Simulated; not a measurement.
# K8H4, r2SCAN: a self-consistent calculation at fixed positions

Program: an electronic-structure code (development build), plane waves with its own PAW datasets. The cell is a known structure type with other elements put in, then strained and with its atoms displaced. It was generated, and needn't be a real material.

## Input

Lengths are in Å, energies in eV and positions fractional. Keys for the starting density, mixing and convergence are left out.

```yaml
crystal:
  lattice:
    - [6.984716, -0.002816, -0.0145]
    - [-0.003049, 7.585794, 0.00752]
    - [-1.075587, 0.007521, 7.160189]
  atoms:
    - { symbol: K, position: [0.400453, 0.110036, 0.212282] }
    - { symbol: K, position: [0.609706, 0.608061, 0.279675] }
    - { symbol: K, position: [0.601115, 0.895461, 0.795743] }
    - { symbol: K, position: [0.409496, 0.401964, 0.718852] }
    - { symbol: H, position: [0.221635, 0.452165, 0.301944] }
    - { symbol: H, position: [0.780988, 0.952447, 0.195193] }
    - { symbol: H, position: [0.778577, 0.563723, 0.693808] }
    - { symbol: H, position: [0.218571, 0.05735, 0.808959] }
    - { symbol: K, position: [0.919404, 0.277093, 0.992474] }
    - { symbol: K, position: [0.076907, 0.766998, 0.492813] }
    - { symbol: K, position: [0.068639, 0.724611, 0.990876] }
    - { symbol: K, position: [0.918139, 0.234862, 0.507853] }
kpoints:
  mp_grid: { grid: [3, 3, 3], shift: [0.0, 0.0, 0.5] }
magnetization:
  spin_polarized: false
scf:
  occupations: { method: fermi_dirac }
  lower_state_search: "off"
hamiltonian:
  pseudopotentials: { kind: paw }
  xc: r2scan
basis:
  ecutwfc: 500
```

## Result

- Free energy: -12402.5048 eV per cell, -1033.5421 eV per atom (its zero depends on the PAW datasets)
- Energy extrapolated to zero smearing: -12402.4291 eV per cell
- Valence electrons: 76
- k-points at the start of the run: 14
- Spin: not polarised

Electrons near each atom are the smooth valence density's integral over a sphere (radii in Å: K 1.40, H 0.66). The spheres may overlap, only waves up to 11 Å⁻¹ are summed, and the values aren't ionic charges.

| Atom | Electrons |
|---|---|
| K 1 | 7.83 |
| K 2 | 7.83 |
| K 3 | 7.83 |
| K 4 | 7.83 |
| H 5 | 0.58 |
| H 6 | 0.58 |
| H 7 | 0.58 |
| H 8 | 0.58 |
| K 9 | 7.83 |
| K 10 | 7.83 |
| K 11 | 7.83 |
| K 12 | 7.83 |

Long-wave Fourier components of the smooth valence density, as its integral over the cell times exp(-iG·r), in electrons:

| h k l | d, Å | Re | Im |
|---|---|---|---|
| 0 1 0 | 7.586 | -1.24 | 0.22 |
| 0 0 1 | 7.158 | 1.12 | 0.72 |
| 1 0 0 | 6.905 | 2.88 | 1.55 |
| 1 0 -1 | 5.392 | -0.37 | 0.04 |
| 0 1 1 | 5.211 | 2.85 | -0.18 |
| 0 1 -1 | 5.201 | 2.06 | 0.36 |
| 1 -1 0 | 5.108 | -2.07 | -0.86 |
| 1 1 0 | 5.105 | 0.89 | 0.22 |
| 1 0 1 | 4.633 | -0.75 | 0.61 |
| 1 -1 -1 | 4.399 | 3.21 | 0.58 |
| 1 1 -1 | 4.391 | 0.50 | -1.20 |
| 1 1 1 | 3.956 | -13.8 | 1.29 |
| 1 -1 1 | 3.952 | -13.5 | -0.25 |
| 0 2 0 | 3.793 | -14.1 | -0.29 |

This state isn't known to be the ground state.
